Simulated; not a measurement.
# PbO6YSr2, PBE: a self-consistent calculation at fixed positions

Program: an electronic-structure code (development build), plane waves with its own PAW datasets. The cell is a known structure type with other elements put in, at an estimated volume. It was generated, and needn't be a real material.

## Input

Lengths are in Å, energies in eV and positions fractional. Keys for the starting density, mixing and convergence are left out.

```yaml
crystal:
  lattice:
    - [0.0, 4.236181, 4.236181]
    - [4.236181, 0.0, 4.236181]
    - [4.236181, 4.236181, 0.0]
  atoms:
    - { symbol: Pb, position: [0.0, 0.0, 0.0] }
    - { symbol: O, position: [0.75, 0.25, 0.25] }
    - { symbol: O, position: [0.25, 0.75, 0.25] }
    - { symbol: O, position: [0.25, 0.75, 0.75] }
    - { symbol: O, position: [0.75, 0.25, 0.75] }
    - { symbol: O, position: [0.25, 0.25, 0.75] }
    - { symbol: O, position: [0.75, 0.75, 0.25] }
    - { symbol: "Y", position: [0.5, 0.5, 0.5] }
    - { symbol: Sr, position: [0.25, 0.25, 0.25] }
    - { symbol: Sr, position: [0.75, 0.75, 0.75] }
kpoints:
  mp_grid: { grid: [4, 4, 4], shift: [0.0, 0.0, 0.0] }
magnetization:
  spin_polarized: false
scf:
  occupations: { method: fermi_dirac }
  lower_state_search: "off"
hamiltonian:
  pseudopotentials: { kind: paw }
  xc: pbe
basis:
  ecutwfc: 420
```

## Result

- Free energy: -26254.4314 eV per cell, -2625.4431 eV per atom (its zero depends on the PAW datasets)
- Energy extrapolated to zero smearing: -26254.3464 eV per cell
- Valence electrons: 81
- k-points at the start of the run: 8
- Spin: not polarised

Electrons near each atom are the smooth valence density's integral over a sphere (radii in Å: Pb 1.40, O 0.95, Y 1.40, Sr 1.40). The spheres may overlap, only waves up to 11 Å⁻¹ are summed, and the values aren't ionic charges.

| Atom | Electrons |
|---|---|
| Pb 1 | 12.42 |
| O 2 | 5.65 |
| O 3 | 5.65 |
| O 4 | 5.65 |
| O 5 | 5.65 |
| O 6 | 5.65 |
| O 7 | 5.65 |
| Y 8 | 9.57 |
| Sr 9 | 7.92 |
| Sr 10 | 7.92 |

Long-wave Fourier components of the smooth valence density, as its integral over the cell times exp(-iG·r), in electrons:

| h k l | d, Å | Re | Im |
|---|---|---|---|
| 0 0 1 | 4.891 | 2.59 | 0.00 |
| 0 1 0 | 4.891 | 2.59 | 0.00 |
| 1 0 0 | 4.891 | 2.59 | 0.00 |
| 1 1 1 | 4.891 | 2.59 | 0.00 |
| 0 1 1 | 4.236 | 14.9 | 0.00 |
| 1 0 1 | 4.236 | 14.9 | 0.00 |
| 1 1 0 | 4.236 | 14.9 | 0.00 |
| 0 1 -1 | 2.995 | 12.8 | 0.00 |
| 1 0 -1 | 2.995 | 12.8 | 0.00 |
| 1 1 2 | 2.995 | 12.8 | 0.00 |
| 1 2 1 | 2.995 | 12.8 | 0.00 |
| 1 -1 0 | 2.995 | 12.8 | 0.00 |
| 2 1 1 | 2.995 | 12.8 | 0.00 |
| 0 1 2 | 2.554 | 1.89 | 0.00 |

This state isn't known to be the ground state.
